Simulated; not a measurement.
# Ru2LiO6Ag3, PBE with spin-orbit coupling: a self-consistent calculation at fixed positions

Program: an electronic-structure code (development build), plane waves with its own PAW datasets. The cell matches entry 7700109 of the Crystallography Open Database, at 0.976 times its volume per atom.

## Input

Lengths are in Å, energies in eV and positions fractional. Keys for the starting density, mixing and convergence are left out.

```yaml
crystal:
  lattice:
    - [2.592138, 4.481817, 0.0]
    - [2.592138, -4.481817, 0.0]
    - [1.753799, 0.0, -6.232669]
  atoms:
    - { symbol: Ru, position: [0.3337, 0.6663, 0.0] }
    - { symbol: Ru, position: [0.6663, 0.3337, 0.0] }
    - { symbol: Li, position: [0.0, 0.0, 0.0] }
    - { symbol: O, position: [0.39, 0.39, 0.848] }
    - { symbol: O, position: [0.61, 0.61, 0.152] }
    - { symbol: O, position: [0.7214, 0.0746, 0.836] }
    - { symbol: O, position: [0.9254, 0.2786, 0.164] }
    - { symbol: O, position: [0.2786, 0.9254, 0.164] }
    - { symbol: O, position: [0.0746, 0.7214, 0.836] }
    - { symbol: Ag, position: [0.8234, 0.1766, 0.5] }
    - { symbol: Ag, position: [0.1766, 0.8234, 0.5] }
    - { symbol: Ag, position: [0.5, 0.5, 0.5] }
kpoints:
  mp_grid: { grid: [4, 4, 3], shift: [0.5, 0.5, 0.5] }
magnetization:
  noncollinear: true
  spin_orbit: true
scf:
  occupations: { method: cold, width: 0.0536 }
hamiltonian:
  pseudopotentials: { kind: paw_fr }
  xc: pbe
basis:
  ecutwfc: 420
```

## Result

- Free energy: -38142.4176 eV per cell, -3178.5348 eV per atom (its zero depends on the PAW datasets)
- Energy extrapolated to zero smearing: -38142.4179 eV per cell
- Valence electrons: 128
- k-points at the start of the run: 16
- Spin: spinor wavefunctions, with every site's spin moment under 0.01 μB

Electrons near each atom are the smooth valence density's integral over a sphere (radii in Å: Ru 1.40, Li 1.40, O 0.95, Ag 1.40). The spheres may overlap, only waves up to 11 Å⁻¹ are summed, and the values aren't ionic charges.

| Atom | Electrons |
|---|---|
| Ru 1 | 15.93 |
| Ru 2 | 15.93 |
| Li 3 | 3.74 |
| O 4 | 5.72 |
| O 5 | 5.72 |
| O 6 | 5.71 |
| O 7 | 5.71 |
| O 8 | 5.71 |
| O 9 | 5.71 |
| Ag 10 | 18.12 |
| Ag 11 | 18.12 |
| Ag 12 | 18.04 |

Long-wave Fourier components of the smooth valence density, as the integral over the cell of the density times exp(-iG·r), in electrons:

| h k l | d, Å | Re | Im |
|---|---|---|---|
| 0 0 1 | 6.233 | -2.74 | 0.00 |
| 1 -1 0 | 4.482 | -15.3 | 0.00 |
| 0 1 0 | 4.360 | -12.2 | 0.00 |
| 1 0 0 | 4.360 | -12.2 | 0.00 |
| 0 1 1 | 4.051 | -8.02 | 0.00 |
| 1 0 1 | 4.051 | -8.02 | 0.00 |
| 1 -1 1 | 3.639 | -6.27 | 0.00 |
| 1 -1 -1 | 3.639 | -6.27 | 0.00 |
| 0 1 -1 | 3.232 | -8.00 | 0.00 |
| 1 0 -1 | 3.232 | -8.00 | 0.00 |
| 0 0 2 | 3.116 | 48.8 | 0.00 |
| 0 1 2 | 2.878 | -8.25 | 0.00 |
| 1 0 2 | 2.878 | -8.25 | 0.00 |
| 1 1 1 | 2.569 | -31.3 | 0.00 |

A later search on this cell and these settings reached a state 26 meV per atom lower, so the state above isn't the ground state.
